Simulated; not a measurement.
# Nd4Rh8, PBE: a self-consistent calculation at fixed positions

Program: an electronic-structure code (development build), plane waves with its own PAW datasets. The cell is disordered. It was generated, and needn't be a real material.

## Input

Lengths are in Å, energies in eV and positions fractional. Keys for the starting density, mixing and convergence are left out.

```yaml
crystal:
  lattice:
    - [6.909462, 0.650305, 0.652159]
    - [-0.639337, 5.552606, -2.209518]
    - [0.447285, 0.546815, 6.008293]
  atoms:
    - { symbol: Nd, position: [0.76724, 0.326614, 0.953643] }
    - { symbol: Nd, position: [0.156766, 0.559339, 0.104632] }
    - { symbol: Nd, position: [0.777004, 0.099829, 0.415223] }
    - { symbol: Nd, position: [0.273028, 0.457251, 0.546748] }
    - { symbol: Rh, position: [0.293396, 0.970687, 0.437085] }
    - { symbol: Rh, position: [0.499604, 0.029114, 0.099759] }
    - { symbol: Rh, position: [0.529894, 0.67869, 0.225197] }
    - { symbol: Rh, position: [0.862082, 0.779166, 0.977186] }
    - { symbol: Rh, position: [0.144797, 0.092841, 0.124042] }
    - { symbol: Rh, position: [0.008482, 0.977242, 0.700189] }
    - { symbol: Rh, position: [0.404702, 0.190995, 0.805089] }
    - { symbol: Rh, position: [0.653425, 0.558203, 0.651577] }
kpoints:
  mp_grid: { grid: [3, 3, 3], shift: [0.0, 0.5, 0.0] }
magnetization:
  spin_polarized: false
scf:
  occupations: { method: fermi_dirac }
  lower_state_search: "off"
hamiltonian:
  pseudopotentials: { kind: paw }
  xc: pbe
basis:
  ecutwfc: 420
```

## Result

- Free energy: -80542.3723 eV per cell, -6711.8644 eV per atom (its zero depends on the PAW datasets)
- Energy extrapolated to zero smearing: -80541.3905 eV per cell
- Valence electrons: 192
- k-points at the start of the run: 14
- Spin: not polarised

Electrons near each atom are the smooth valence density's integral over a sphere (radii in Å: Nd 1.40, Rh 1.40). The spheres may overlap, only waves up to 11 Å⁻¹ are summed, and the values aren't ionic charges.

| Atom | Electrons |
|---|---|
| Nd 1 | 11.92 |
| Nd 2 | 11.76 |
| Nd 3 | 11.73 |
| Nd 4 | 11.68 |
| Rh 5 | 16.78 |
| Rh 6 | 16.59 |
| Rh 7 | 16.47 |
| Rh 8 | 16.48 |
| Rh 9 | 16.42 |
| Rh 10 | 16.48 |
| Rh 11 | 16.45 |
| Rh 12 | 16.09 |

Long-wave Fourier components of the smooth valence density, as the integral over the cell of the density times exp(-iG·r), in electrons:

| h k l | d, Å | Re | Im |
|---|---|---|---|
| 1 0 0 | 6.863 | -13.4 | -7.35 |
| 0 1 0 | 5.753 | 27.0 | -1.84 |
| 0 0 1 | 5.710 | 17.0 | -3.18 |
| 1 0 1 | 4.800 | -6.46 | 20.4 |
| 0 1 -1 | 4.792 | -9.70 | 10.2 |
| 1 -1 0 | 4.416 | 24.1 | -19.2 |
| 1 1 0 | 4.402 | -1.44 | -11.4 |
| 1 -1 1 | 4.222 | 22.1 | 12.0 |
| 1 0 -1 | 4.069 | 18.7 | -0.13 |
| 1 1 -1 | 3.690 | -7.03 | 3.42 |
| 0 1 1 | 3.575 | 15.5 | -9.35 |
| 2 0 0 | 3.432 | -4.99 | 0.07 |
| 1 1 1 | 3.312 | -37.3 | 16.6 |
| 2 0 1 | 3.185 | 4.47 | 0.54 |

This state isn't known to be the ground state. Spin polarisation was switched off, and a magnetic state may lie much lower.
